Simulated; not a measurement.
# Eu2Ga6P6, LDA: a self-consistent calculation at fixed positions

Program: an electronic-structure code (development build), plane waves with its own PAW datasets. The cell is a known structure type with other elements put in, at an estimated volume. It was generated, and needn't be a real material.

## Input

Lengths are in Å, energies in eV and positions fractional. Keys for the starting density, mixing and convergence are left out.

```yaml
crystal:
  lattice:
    - [3.802369, 0.0, 0.0]
    - [0.0, 8.811818, 0.0]
    - [0.0, 0.0, 10.82977]
  atoms:
    - { symbol: Eu, position: [0.0, 0.37, 0.0012] }
    - { symbol: Eu, position: [0.0, 0.63, 0.5012] }
    - { symbol: Ga, position: [0.5, 0.18517, 0.41319] }
    - { symbol: Ga, position: [0.5, 0.81483, 0.91319] }
    - { symbol: Ga, position: [0.0, 0.70575, 0.22415] }
    - { symbol: Ga, position: [0.0, 0.29425, 0.72415] }
    - { symbol: Ga, position: [0.0, 0.00306, 0.14629] }
    - { symbol: Ga, position: [0.0, 0.99694, 0.64629] }
    - { symbol: P, position: [0.0, 0.2346, 0.277] }
    - { symbol: P, position: [0.0, 0.7654, 0.777] }
    - { symbol: P, position: [0.5, 0.0677, 0.0064] }
    - { symbol: P, position: [0.5, 0.9323, 0.5064] }
    - { symbol: P, position: [0.5, 0.6288, 0.0782] }
    - { symbol: P, position: [0.5, 0.3712, 0.5782] }
kpoints:
  mp_grid: { grid: [5, 2, 2], shift: [0.5, 0.0, 0.0] }
magnetization:
  spin_polarized: false
scf:
  occupations: { method: fermi_dirac }
  lower_state_search: "off"
hamiltonian:
  pseudopotentials: { kind: paw }
  xc: lda
basis:
  ecutwfc: 420
```

## Result

- Free energy: -43719.0237 eV per cell, -3122.7874 eV per atom (its zero depends on the PAW datasets)
- Energy extrapolated to zero smearing: -43718.0665 eV per cell
- Valence electrons: 142
- k-points at the start of the run: 12
- Spin: not polarised

Electrons near each atom are the smooth valence density's integral over a sphere (radii in Å: Eu 1.40, Ga 1.40, P 1.39). The spheres may overlap, only waves up to 11 Å⁻¹ are summed, and the values aren't ionic charges.

| Atom | Electrons |
|---|---|
| Eu 1 | 14.63 |
| Eu 2 | 14.63 |
| Ga 3 | 12.11 |
| Ga 4 | 12.11 |
| Ga 5 | 11.84 |
| Ga 6 | 11.84 |
| Ga 7 | 11.98 |
| Ga 8 | 11.98 |
| P 9 | 4.36 |
| P 10 | 4.36 |
| P 11 | 4.36 |
| P 12 | 4.36 |
| P 13 | 4.42 |
| P 14 | 4.42 |

Long-wave Fourier components of the smooth valence density, as its integral over the cell times exp(-iG·r), in electrons:

| h k l | d, Å | Re | Im |
|---|---|---|---|
| 0 1 0 | 8.812 | 9.20 | 0.00 |
| 0 1 1 | 6.835 | 5.28 | 3.90 |
| 0 1 -1 | 6.835 | -5.28 | 3.90 |
| 0 0 2 | 5.415 | 14.7 | -13.8 |
| 0 1 2 | 4.613 | -10.7 | -7.49 |
| 0 1 -2 | 4.613 | -10.7 | 7.49 |
| 0 2 0 | 4.406 | -15.4 | 0.00 |
| 0 2 1 | 4.081 | -23.1 | 25.1 |
| 0 2 -1 | 4.081 | 23.1 | 25.1 |
| 1 0 0 | 3.802 | 37.9 | 0.00 |
| 1 1 0 | 3.491 | -8.92 | 0.00 |
| 1 -1 0 | 3.491 | -8.92 | 0.00 |
| 0 2 2 | 3.417 | 10.1 | -26.9 |
| 0 2 -2 | 3.417 | 10.1 | 26.9 |

This state isn't known to be the ground state.
